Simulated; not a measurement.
# K3CoF6, a composed functional +U: a self-consistent calculation at fixed positions

Program: an electronic-structure code (development build), plane waves with its own PAW datasets. The cell is a known structure type with other elements put in, at an estimated volume. It was generated, and needn't be a real material.

## Input

Lengths are in Å, energies in eV and positions fractional. Keys for the starting density, mixing and convergence are left out.

```yaml
crystal:
  lattice:
    - [0.0, 4.261953, 4.261953]
    - [4.261953, 0.0, 4.261953]
    - [4.261953, 4.261953, 0.0]
  atoms:
    - { symbol: K, position: [0.25, 0.25, 0.25] }
    - { symbol: K, position: [0.75, 0.75, 0.75] }
    - { symbol: K, position: [0.0, 0.0, 0.0] }
    - { symbol: Co, position: [0.5, 0.5, 0.5] }
    - { symbol: F, position: [0.7098, 0.2902, 0.2902] }
    - { symbol: F, position: [0.2902, 0.7098, 0.2902] }
    - { symbol: F, position: [0.2902, 0.7098, 0.7098] }
    - { symbol: F, position: [0.7098, 0.2902, 0.7098] }
    - { symbol: F, position: [0.2902, 0.2902, 0.7098] }
    - { symbol: F, position: [0.7098, 0.7098, 0.2902] }
kpoints:
  mp_grid: { grid: [4, 4, 4], shift: [0.0, 0.0, 0.0] }
magnetization:
  spin_polarized: true
scf:
  occupations: { method: fermi_dirac }
hamiltonian:
  pseudopotentials: { kind: paw }
  xc: { exchange: rpbe, correlation: pbe }
  hubbard:
    projectors: all-electron-ortho-atomic
    sites: [{ species: Co, l: d, u_eff: 2.78 }]
basis:
  ecutwfc: 420
```

## Result

- Free energy: -14625.8761 eV per cell, -1462.5876 eV per atom (its zero depends on the PAW datasets)
- Energy extrapolated to zero smearing: -14625.8761 eV per cell
- Valence electrons: 86
- k-points at the start of the run: 8
- Spin: collinear, with every site's spin moment under 0.01 μB

Electrons near each atom are the smooth valence density's integral over a sphere (radii in Å: K 1.40, Co 1.39, F 0.96). The spheres may overlap, only waves up to 11 Å⁻¹ are summed, and the values aren't ionic charges.

| Atom | Electrons |
|---|---|
| K 1 | 7.82 |
| K 2 | 7.82 |
| K 3 | 7.95 |
| Co 4 | 19.04 |
| F 5 | 6.76 |
| F 6 | 6.76 |
| F 7 | 6.76 |
| F 8 | 6.76 |
| F 9 | 6.76 |
| F 10 | 6.76 |

Eigenvalues of the Hubbard occupation matrices (spin up; spin down):

- Co 4 3d: 0.29 0.29 1.00 1.00 1.00; 0.29 0.29 1.00 1.00 1.00

Long-wave Fourier components of the smooth valence density, as its integral over the cell times exp(-iG·r), in electrons:

| h k l | d, Å | Re | Im |
|---|---|---|---|
| 0 0 1 | 4.921 | -17.5 | 0.00 |
| 0 1 0 | 4.921 | -17.5 | 0.00 |
| 1 0 0 | 4.921 | -17.5 | 0.00 |
| 1 1 1 | 4.921 | -17.5 | 0.00 |
| 0 1 1 | 4.262 | 22.0 | 0.00 |
| 1 0 1 | 4.262 | 22.0 | 0.00 |
| 1 1 0 | 4.262 | 22.0 | 0.00 |
| 0 1 -1 | 3.014 | 19.3 | 0.00 |
| 1 0 -1 | 3.014 | 19.3 | 0.00 |
| 1 1 2 | 3.014 | 19.3 | 0.00 |
| 1 2 1 | 3.014 | 19.3 | 0.00 |
| 1 -1 0 | 3.014 | 19.3 | 0.00 |
| 2 1 1 | 3.014 | 19.3 | 0.00 |
| 0 1 2 | 2.570 | -5.13 | 0.00 |

This state isn't known to be the ground state.
